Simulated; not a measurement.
# K3Ag2As4, PBE: a self-consistent calculation at fixed positions

Program: an electronic-structure code (development build), plane waves with its own PAW datasets. The cell is a known structure type with other elements put in, then strained and with its atoms displaced. It was generated, and needn't be a real material.

## Input

Lengths are in Å, energies in eV and positions fractional. Keys for the starting density, mixing and convergence are left out.

```yaml
crystal:
  lattice:
    - [-0.034548, 4.528326, -0.084523]
    - [8.550674, -2.329138, 0.076579]
    - [2.838523, 0.103045, -6.740567]
  atoms:
    - { symbol: K, position: [0.036667, 0.293691, 0.363133] }
    - { symbol: K, position: [0.833312, 0.758683, 0.536265] }
    - { symbol: K, position: [0.995355, 0.983518, 0.060216] }
    - { symbol: Ag, position: [0.375446, 0.674891, 0.944017] }
    - { symbol: Ag, position: [0.670499, 0.353763, 0.032069] }
    - { symbol: As, position: [0.188597, 0.405286, 0.846402] }
    - { symbol: As, position: [0.767314, 0.602245, 0.21205] }
    - { symbol: As, position: [0.478802, 0.980842, 0.689013] }
    - { symbol: As, position: [0.47222, 0.010264, 0.27647] }
kpoints:
  mp_grid: { grid: [4, 3, 3], shift: [0.0, 0.0, 0.0] }
magnetization:
  spin_polarized: false
scf:
  occupations: { method: fermi_dirac }
  lower_state_search: "off"
hamiltonian:
  pseudopotentials: { kind: paw }
  xc: pbe
basis:
  ecutwfc: 420
```

## Result

- Free energy: -39217.5684 eV per cell, -4357.5076 eV per atom (its zero depends on the PAW datasets)
- Energy extrapolated to zero smearing: -39217.4390 eV per cell
- Valence electrons: 125
- k-points at the start of the run: 19
- Spin: not polarised

Electrons near each atom are the smooth valence density's integral over a sphere (radii in Å: K 1.40, Ag 1.40, As 1.40). The spheres may overlap, only waves up to 11 Å⁻¹ are summed, and the values aren't ionic charges.

| Atom | Electrons |
|---|---|
| K 1 | 7.89 |
| K 2 | 7.89 |
| K 3 | 7.97 |
| Ag 4 | 18.02 |
| Ag 5 | 18.06 |
| As 6 | 13.88 |
| As 7 | 13.81 |
| As 8 | 13.75 |
| As 9 | 13.87 |

Long-wave Fourier components of the smooth valence density, as its integral over the cell times exp(-iG·r), in electrons:

| h k l | d, Å | Re | Im |
|---|---|---|---|
| 0 1 0 | 7.875 | -7.50 | 4.16 |
| 0 0 1 | 6.748 | 31.6 | -7.40 |
| 0 1 1 | 6.510 | -29.2 | -5.09 |
| 1 -1 0 | 4.383 | -14.2 | 2.06 |
| 0 1 -1 | 4.362 | -20.9 | -2.15 |
| 1 0 0 | 4.317 | -20.2 | 4.13 |
| 0 2 1 | 4.171 | -14.3 | 1.46 |
| 0 2 0 | 3.938 | 12.6 | 8.36 |
| 1 0 1 | 3.894 | 14.6 | -8.95 |
| 1 -1 -1 | 3.801 | 23.2 | 7.33 |
| 0 1 2 | 3.652 | -9.37 | -13.5 |
| 1 -1 1 | 3.562 | -23.5 | -1.53 |
| 1 -2 0 | 3.477 | -14.2 | -12.5 |
| 1 0 -1 | 3.424 | -30.2 | 1.52 |

This state isn't known to be the ground state.
